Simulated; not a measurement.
# PrCd, PBE: a self-consistent calculation at fixed positions

Program: an electronic-structure code (development build), plane waves with its own PAW datasets. The cell is a known structure type with other elements put in, then strained and with its atoms displaced. It was generated, and needn't be a real material.

## Input

Lengths are in Å, energies in eV and positions fractional. Keys for the starting density, mixing and convergence are left out.

```yaml
crystal:
  lattice:
    - [3.956017, 0.001451, 0.01338]
    - [0.001451, 3.970721, 0.00841]
    - [0.01338, 0.00841, 3.918561]
  atoms:
    - { symbol: Pr, position: [0.945271, 0.973661, 0.020271] }
    - { symbol: Cd, position: [0.536222, 0.48561, 0.508126] }
kpoints:
  mp_grid: { grid: [5, 5, 5], shift: [0.5, 0.0, 0.5] }
magnetization:
  spin_polarized: false
scf:
  occupations: { method: fermi_dirac }
  lower_state_search: "off"
hamiltonian:
  pseudopotentials: { kind: paw }
  xc: pbe
basis:
  ecutwfc: 420
```

## Result

- Free energy: -15188.7538 eV per cell, -7594.3769 eV per atom (its zero depends on the PAW datasets)
- Energy extrapolated to zero smearing: -15188.4874 eV per cell
- Valence electrons: 33
- k-points at the start of the run: 63
- Spin: not polarised

Electrons near each atom are the smooth valence density's integral over a sphere (radii in Å: Pr 1.40, Cd 1.40). The spheres may overlap, only waves up to 11 Å⁻¹ are summed, and the values aren't ionic charges.

| Atom | Electrons |
|---|---|
| Pr 1 | 10.37 |
| Cd 2 | 18.78 |

Long-wave Fourier components of the smooth valence density, as its integral over the cell times exp(-iG·r), in electrons:

| h k l | d, Å | Re | Im |
|---|---|---|---|
| 0 1 0 | 3.971 | -8.11 | -0.15 |
| 1 0 0 | 3.956 | -8.13 | 6.17 |
| 0 0 1 | 3.918 | -8.11 | -0.17 |
| 1 1 0 | 2.804 | 17.1 | 0.70 |
| 1 -1 0 | 2.801 | 17.1 | -3.11 |
| 0 1 1 | 2.795 | 17.8 | 0.69 |
| 1 0 1 | 2.793 | 17.2 | -2.43 |
| 0 1 -1 | 2.783 | 17.4 | 3.23 |
| 1 0 -1 | 2.775 | 16.9 | 0.02 |
| 1 1 1 | 2.288 | -7.15 | 3.33 |
| 1 -1 1 | 2.281 | -6.36 | 4.02 |
| 1 -1 -1 | 2.277 | -6.85 | 3.87 |
| 1 1 -1 | 2.272 | -7.70 | 3.01 |
| 0 2 0 | 1.985 | 11.3 | 2.43 |

This state isn't known to be the ground state.
